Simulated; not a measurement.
# LaI2Ca3NP, a composed functional: a self-consistent calculation at fixed positions

Program: an electronic-structure code (development build), plane waves with its own PAW datasets. The cell is a stack of two films. It was generated, and needn't be a real material.

## Input

Lengths are in Å, energies in eV and positions fractional. Keys for the starting density, mixing and convergence are left out.

```yaml
crystal:
  lattice:
    - [4.258891, -0.019044, 0.009176]
    - [0.019044, -4.261596, -0.002599]
    - [0.025551, 0.007237, 12.082534]
  atoms:
    - { symbol: La, position: [0.266638, 0.957856, 0.241267] }
    - { symbol: I, position: [0.762984, 0.471116, 0.368108] }
    - { symbol: I, position: [0.781064, 0.481139, 0.101698] }
    - { symbol: Ca, position: [0.40388, 0.516189, 0.629313] }
    - { symbol: Ca, position: [0.936251, 0.529861, 0.865601] }
    - { symbol: Ca, position: [0.894319, 0.023884, 0.63797] }
    - { symbol: "N", position: [0.905888, 0.506384, 0.629123] }
    - { symbol: P, position: [0.402385, 0.012992, 0.863933] }
kpoints:
  mp_grid: { grid: [4, 4, 2], shift: [0.5, 0.0, 0.5] }
magnetization:
  spin_polarized: false
scf:
  occupations: { method: fermi_dirac }
  lower_state_search: "off"
hamiltonian:
  pseudopotentials: { kind: paw }
  xc: { exchange: { rpw86: 0.85, rpbe: 0.15 }, correlation: pbe }
basis:
  ecutwfc: 420
```

## Result

- Free energy: -28079.0394 eV per cell, -3509.8799 eV per atom (its zero depends on the PAW datasets)
- Energy extrapolated to zero smearing: -28078.9612 eV per cell
- Valence electrons: 85
- k-points at the start of the run: 16
- Spin: not polarised

Electrons near each atom are the smooth valence density's integral over a sphere (radii in Å: La 1.40, I 1.40, Ca 1.40, N 1.02, P 1.39). The spheres may overlap, only waves up to 11 Å⁻¹ are summed, and the values aren't ionic charges.

| Atom | Electrons |
|---|---|
| La 1 | 8.18 |
| I 2 | 15.15 |
| I 3 | 15.16 |
| Ca 4 | 8.90 |
| Ca 5 | 8.48 |
| Ca 6 | 8.91 |
| N 7 | 4.95 |
| P 8 | 4.29 |

Long-wave Fourier components of the smooth valence density, as its integral over the cell times exp(-iG·r), in electrons:

| h k l | d, Å | Re | Im |
|---|---|---|---|
| 0 0 1 | 12.082 | -3.99 | -3.42 |
| 0 0 2 | 6.041 | -8.86 | -9.29 |
| 0 1 0 | 4.261 | -27.8 | -1.28 |
| 1 0 0 | 4.259 | 10.4 | 23.0 |
| 0 0 3 | 4.027 | 11.1 | 3.14 |
| 1 0 1 | 4.022 | 9.41 | 4.00 |
| 0 1 -1 | 4.020 | 1.14 | -3.78 |
| 0 1 1 | 4.017 | -2.08 | 6.15 |
| 1 0 -1 | 4.011 | -6.05 | -4.00 |
| 1 0 2 | 3.488 | 0.39 | 6.01 |
| 0 1 -2 | 3.484 | -7.04 | -1.20 |
| 0 1 2 | 3.480 | -7.39 | -1.84 |
| 1 0 -2 | 3.474 | -0.36 | 7.05 |
| 1 1 0 | 3.026 | 0.64 | -22.7 |

This state isn't known to be the ground state.
